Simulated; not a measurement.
# Na4In4K4, r2SCAN: a self-consistent calculation at fixed positions

Program: an electronic-structure code (development build), plane waves with its own PAW datasets. The cell is a known structure type with other elements put in, then strained and with its atoms displaced. It was generated, and needn't be a real material.

## Input

Lengths are in Å, energies in eV and positions fractional. Keys for the starting density, mixing and convergence are left out.

```yaml
crystal:
  lattice:
    - [7.933205, 0.142373, 0.202918]
    - [0.085035, 4.641989, 0.094424]
    - [0.231561, 0.180409, 8.987555]
  atoms:
    - { symbol: Na, position: [0.146727, 0.281909, 0.067517] }
    - { symbol: Na, position: [0.359333, 0.769587, 0.585355] }
    - { symbol: Na, position: [0.642328, 0.170977, 0.450185] }
    - { symbol: Na, position: [0.842815, 0.771025, 0.899835] }
    - { symbol: In, position: [0.264637, 0.304337, 0.402874] }
    - { symbol: In, position: [0.212403, 0.796602, 0.884223] }
    - { symbol: In, position: [0.755458, 0.273138, 0.111597] }
    - { symbol: In, position: [0.729872, 0.746868, 0.633536] }
    - { symbol: K, position: [0.034963, 0.224732, 0.658673] }
    - { symbol: K, position: [0.433519, 0.726303, 0.192537] }
    - { symbol: K, position: [0.542078, 0.236191, 0.836211] }
    - { symbol: K, position: [0.971617, 0.758618, 0.313003] }
kpoints:
  mp_grid: { grid: [3, 4, 2], shift: [0.5, 0.0, 0.5] }
magnetization:
  spin_polarized: false
scf:
  occupations: { method: fermi_dirac, width: 0.0625 }
  lower_state_search: "off"
hamiltonian:
  pseudopotentials: { kind: paw }
  xc: r2scan
basis:
  ecutwfc: 500
```

## Result

- Free energy: -34567.8337 eV per cell, -2880.6528 eV per atom (its zero depends on the PAW datasets)
- Energy extrapolated to zero smearing: -34567.7882 eV per cell
- Valence electrons: 124
- k-points at the start of the run: 12
- Spin: not polarised

Electrons near each atom are the smooth valence density's integral over a sphere (radii in Å: Na 1.40, In 1.40, K 1.40). The spheres may overlap, only waves up to 11 Å⁻¹ are summed, and the values aren't ionic charges.

| Atom | Electrons |
|---|---|
| Na 1 | 8.41 |
| Na 2 | 8.44 |
| Na 3 | 8.43 |
| Na 4 | 8.48 |
| In 5 | 11.53 |
| In 6 | 11.51 |
| In 7 | 11.45 |
| In 8 | 11.55 |
| K 9 | 7.95 |
| K 10 | 7.92 |
| K 11 | 7.93 |
| K 12 | 7.90 |

Long-wave Fourier components of the smooth valence density, as its integral over the cell times exp(-iG·r), in electrons:

| h k l | d, Å | Re | Im |
|---|---|---|---|
| 0 0 1 | 8.973 | -1.01 | 4.27 |
| 1 0 0 | 7.922 | 0.36 | -0.83 |
| 1 0 1 | 6.093 | 4.88 | 1.53 |
| 1 0 -1 | 5.796 | 12.1 | 1.27 |
| 0 1 0 | 4.637 | 2.93 | 1.28 |
| 0 0 2 | 4.487 | 6.90 | -1.01 |
| 0 1 1 | 4.187 | -16.9 | 6.58 |
| 1 1 0 | 4.064 | -0.20 | 4.30 |
| 0 1 -1 | 4.056 | 13.5 | -7.04 |
| 1 0 2 | 3.991 | 11.2 | -1.39 |
| 2 0 0 | 3.961 | -22.7 | -3.54 |
| 1 -1 0 | 3.943 | -1.06 | 2.33 |
| 1 0 -2 | 3.823 | -13.3 | -4.18 |
| 1 1 1 | 3.788 | 14.8 | -4.79 |

This state isn't known to be the ground state.
